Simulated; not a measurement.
# SrGe2Cd2, r2SCAN: a self-consistent calculation at fixed positions

Program: an electronic-structure code (development build), plane waves with its own PAW datasets. The cell matches entry 7222881 of the Crystallography Open Database, at 1.048 times its volume per atom.

## Input

Lengths are in Å, energies in eV and positions fractional. Keys for the starting density, mixing and convergence are left out.

```yaml
crystal:
  lattice:
    - [-2.31564646, 2.31564646, 5.9059141]
    - [2.31564646, -2.31564646, 5.9059141]
    - [2.31564646, 2.31564646, -5.9059141]
  atoms:
    - { symbol: Sr, position: [0.0, 0.0, 0.0] }
    - { symbol: Ge, position: [0.391, 0.391, 0.0] }
    - { symbol: Ge, position: [0.609, 0.609, 0.0] }
    - { symbol: Cd, position: [0.75, 0.25, 0.5] }
    - { symbol: Cd, position: [0.25, 0.75, 0.5] }
kpoints:
  mp_grid: { grid: [4, 4, 6], shift: [0.5, 0.5, 0.0] }
magnetization:
  spin_polarized: false
scf:
  occupations: { method: fermi_dirac, width: 0.0285 }
  lower_state_search: "off"
hamiltonian:
  pseudopotentials: { kind: paw }
  xc: r2scan
basis:
  ecutwfc: 500
```

## Result

- Free energy: -28699.0353 eV per cell, -5739.8071 eV per atom (its zero depends on the PAW datasets)
- Energy extrapolated to zero smearing: -28699.0326 eV per cell
- Valence electrons: 78
- k-points at the start of the run: 32
- Spin: not polarised

Electrons near each atom are the smooth valence density's integral over a sphere (radii in Å: Sr 1.40, Ge 1.40, Cd 1.40). The spheres may overlap, only waves up to 11 Å⁻¹ are summed, and the values aren't ionic charges.

| Atom | Electrons |
|---|---|
| Sr 1 | 7.91 |
| Ge 2 | 12.91 |
| Ge 3 | 12.91 |
| Cd 4 | 18.73 |
| Cd 5 | 18.73 |

Long-wave Fourier components of the smooth valence density, as its integral over the cell times exp(-iG·r), in electrons:

| h k l | d, Å | Re | Im |
|---|---|---|---|
| 1 1 -1 | 5.906 | -22.9 | 0.00 |
| 0 1 0 | 4.312 | -11.4 | 0.00 |
| 0 1 -1 | 4.312 | -11.4 | 0.00 |
| 1 0 0 | 4.312 | -11.4 | 0.00 |
| 1 0 -1 | 4.312 | -11.4 | 0.00 |
| 0 0 1 | 3.275 | -3.17 | 0.00 |
| 1 -1 0 | 3.275 | -3.19 | 0.00 |
| 1 2 -2 | 3.000 | 13.7 | 0.00 |
| 1 2 -1 | 3.000 | 13.7 | 0.00 |
| 2 1 -2 | 3.000 | 13.7 | 0.00 |
| 2 1 -1 | 3.000 | 13.7 | 0.00 |
| 2 2 -2 | 2.953 | 13.3 | 0.00 |
| 0 2 -1 | 2.864 | 34.2 | 0.00 |
| 1 1 0 | 2.864 | 34.2 | 0.00 |

This state isn't known to be the ground state.
